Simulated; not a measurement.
# Pr4Si2Zn10, r2SCAN: a self-consistent calculation at fixed positions

Program: an electronic-structure code (development build), plane waves with its own PAW datasets. The cell is a known structure type with other elements put in, at an estimated volume. It was generated, and needn't be a real material.

## Input

Lengths are in Å, energies in eV and positions fractional. Keys for the starting density, mixing and convergence are left out.

```yaml
crystal:
  lattice:
    - [4.37434, 0.0, 0.0]
    - [2.18717, -8.09462, 0.0]
    - [0.0, 0.0, -8.869385]
  atoms:
    - { symbol: Pr, position: [0.79501, 0.40998, 0.75] }
    - { symbol: Pr, position: [0.20499, 0.59002, 0.25] }
    - { symbol: Pr, position: [0.0, 0.0, 0.0] }
    - { symbol: Pr, position: [0.0, 0.0, 0.5] }
    - { symbol: Si, position: [0.44456, 0.11088, 0.75] }
    - { symbol: Si, position: [0.55544, 0.88912, 0.25] }
    - { symbol: Zn, position: [0.18568, 0.62864, 0.89143] }
    - { symbol: Zn, position: [0.81432, 0.37136, 0.39143] }
    - { symbol: Zn, position: [0.81432, 0.37136, 0.10857] }
    - { symbol: Zn, position: [0.18568, 0.62864, 0.60857] }
    - { symbol: Zn, position: [0.34375, 0.3125, 0.98334] }
    - { symbol: Zn, position: [0.65625, 0.6875, 0.48334] }
    - { symbol: Zn, position: [0.65625, 0.6875, 0.01666] }
    - { symbol: Zn, position: [0.34375, 0.3125, 0.51666] }
    - { symbol: Zn, position: [0.6043, 0.7914, 0.75] }
    - { symbol: Zn, position: [0.3957, 0.2086, 0.25] }
kpoints:
  mp_grid: { grid: [4, 3, 2], shift: [0.5, 0.0, 0.0] }
magnetization:
  spin_polarized: false
scf:
  occupations: { method: cold, width: 0.1543 }
hamiltonian:
  pseudopotentials: { kind: paw }
  xc: r2scan
basis:
  ecutwfc: 500
```

## Result

- Free energy: -62330.9858 eV per cell, -3895.6866 eV per atom (its zero depends on the PAW datasets)
- Energy extrapolated to zero smearing: -62330.8977 eV per cell
- Valence electrons: 180
- k-points at the start of the run: 12
- Spin: not polarised

Electrons near each atom are the smooth valence density's integral over a sphere (radii in Å: Pr 1.40, Si 1.40, Zn 1.40). The spheres may overlap, only waves up to 11 Å⁻¹ are summed, and the values aren't ionic charges.

| Atom | Electrons |
|---|---|
| Pr 1 | 10.47 |
| Pr 2 | 10.47 |
| Pr 3 | 10.31 |
| Pr 4 | 10.31 |
| Si 5 | 3.22 |
| Si 6 | 3.22 |
| Zn 7 | 11.50 |
| Zn 8 | 11.50 |
| Zn 9 | 11.50 |
| Zn 10 | 11.50 |
| Zn 11 | 11.49 |
| Zn 12 | 11.49 |
| Zn 13 | 11.49 |
| Zn 14 | 11.49 |
| Zn 15 | 11.33 |
| Zn 16 | 11.33 |

Long-wave Fourier components of the smooth valence density, as its integral over the cell times exp(-iG·r), in electrons:

| h k l | d, Å | Re | Im |
|---|---|---|---|
| 0 1 0 | 8.095 | -34.2 | 0.00 |
| 0 1 1 | 5.979 | -21.7 | 0.00 |
| 0 1 -1 | 5.979 | 21.7 | 0.00 |
| 0 0 2 | 4.435 | 22.8 | 0.00 |
| 1 0 0 | 4.223 | -5.34 | 0.00 |
| 1 1 0 | 4.223 | -5.34 | 0.00 |
| 0 2 0 | 4.047 | -23.1 | 0.00 |
| 0 1 2 | 3.889 | 0.18 | 0.00 |
| 0 1 -2 | 3.889 | 0.18 | 0.00 |
| 1 0 1 | 3.813 | 0.85 | 0.00 |
| 1 0 -1 | 3.813 | -0.85 | 0.00 |
| 1 1 1 | 3.813 | -0.85 | 0.00 |
| 1 1 -1 | 3.813 | 0.85 | 0.00 |
| 0 2 1 | 3.682 | 2.17 | 0.00 |

This state isn't known to be the ground state.
